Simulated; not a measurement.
# Ni2O2, HSE06: a self-consistent calculation at fixed positions

Program: an electronic-structure code (development build), plane waves with its own PAW datasets. The cell is a known structure type with other elements put in, at an estimated volume. It was generated, and needn't be a real material.

## Input

Lengths are in Å, energies in eV and positions fractional. Keys for the starting density, mixing and convergence are left out.

```yaml
crystal:
  lattice:
    - [2.266317, 1.683768, 0.0]
    - [2.266317, -1.683768, 0.0]
    - [0.745221, 0.0, -4.902097]
  atoms:
    - { symbol: Ni, position: [0.5, 0.0, 0.0], spin: 2.0 }
    - { symbol: Ni, position: [0.0, 0.5, 0.5], spin: -2.0 }
    - { symbol: O, position: [0.4621, 0.5379, 0.75] }
    - { symbol: O, position: [0.5379, 0.4621, 0.25] }
kpoints:
  mp_grid: { grid: [7, 7, 4], shift: [0, 0, 0] }
magnetization:
  spin_polarized: true
scf:
  occupations: { method: gaussian, width: 0.0156 }
hamiltonian:
  pseudopotentials: { kind: paw }
  xc: hse06
basis:
  ecutwfc: 420
```

## Result

- Free energy: -12809.3146 eV per cell, -3202.3287 eV per atom (its zero depends on the PAW datasets)
- Energy extrapolated to zero smearing: -12809.3146 eV per cell
- Valence electrons: 48
- k-points at the start of the run: 99
- Spin: collinear
- Total spin moment of the cell: about 0.0 μB

Electrons near each atom are the smooth valence density's integral over a sphere (radii in Å: Ni 1.38, O 0.95). The spheres may overlap, only waves up to 11 Å⁻¹ are summed, and the values aren't ionic charges. The spin moments are the program's own, from other spheres that don't overlap.

| Atom | Electrons | Spin moment, μB |
|---|---|---|
| Ni 1 | 18.46 | 0.03 |
| Ni 2 | 18.46 | -0.03 |
| O 3 | 5.84 | 0.00 |
| O 4 | 5.84 | 0.00 |

Long-wave Fourier components of the smooth valence density, as its integral over the cell times exp(-iG·r), in electrons:

| h k l | d, Å | Re | Im |
|---|---|---|---|
| 0 1 0 | 2.692 | -7.94 | 0.00 |
| 1 0 0 | 2.692 | -7.94 | 0.00 |
| 0 1 1 | 2.455 | 22.5 | 0.00 |
| 1 0 1 | 2.455 | -22.5 | 0.00 |
| 0 0 2 | 2.451 | 16.7 | 0.00 |
| 0 1 -1 | 2.275 | 24.8 | 0.00 |
| 1 0 -1 | 2.275 | -24.8 | 0.00 |
| 1 1 0 | 2.241 | -15.9 | 0.00 |
| 0 1 2 | 1.900 | 5.51 | 0.00 |
| 1 0 2 | 1.900 | 5.51 | 0.00 |
| 1 1 2 | 1.793 | -24.3 | 0.00 |
| 0 1 -2 | 1.736 | 4.81 | 0.00 |
| 1 0 -2 | 1.736 | 4.81 | 0.00 |
| 1 -1 0 | 1.684 | -13.7 | 0.00 |

This state isn't known to be the ground state.
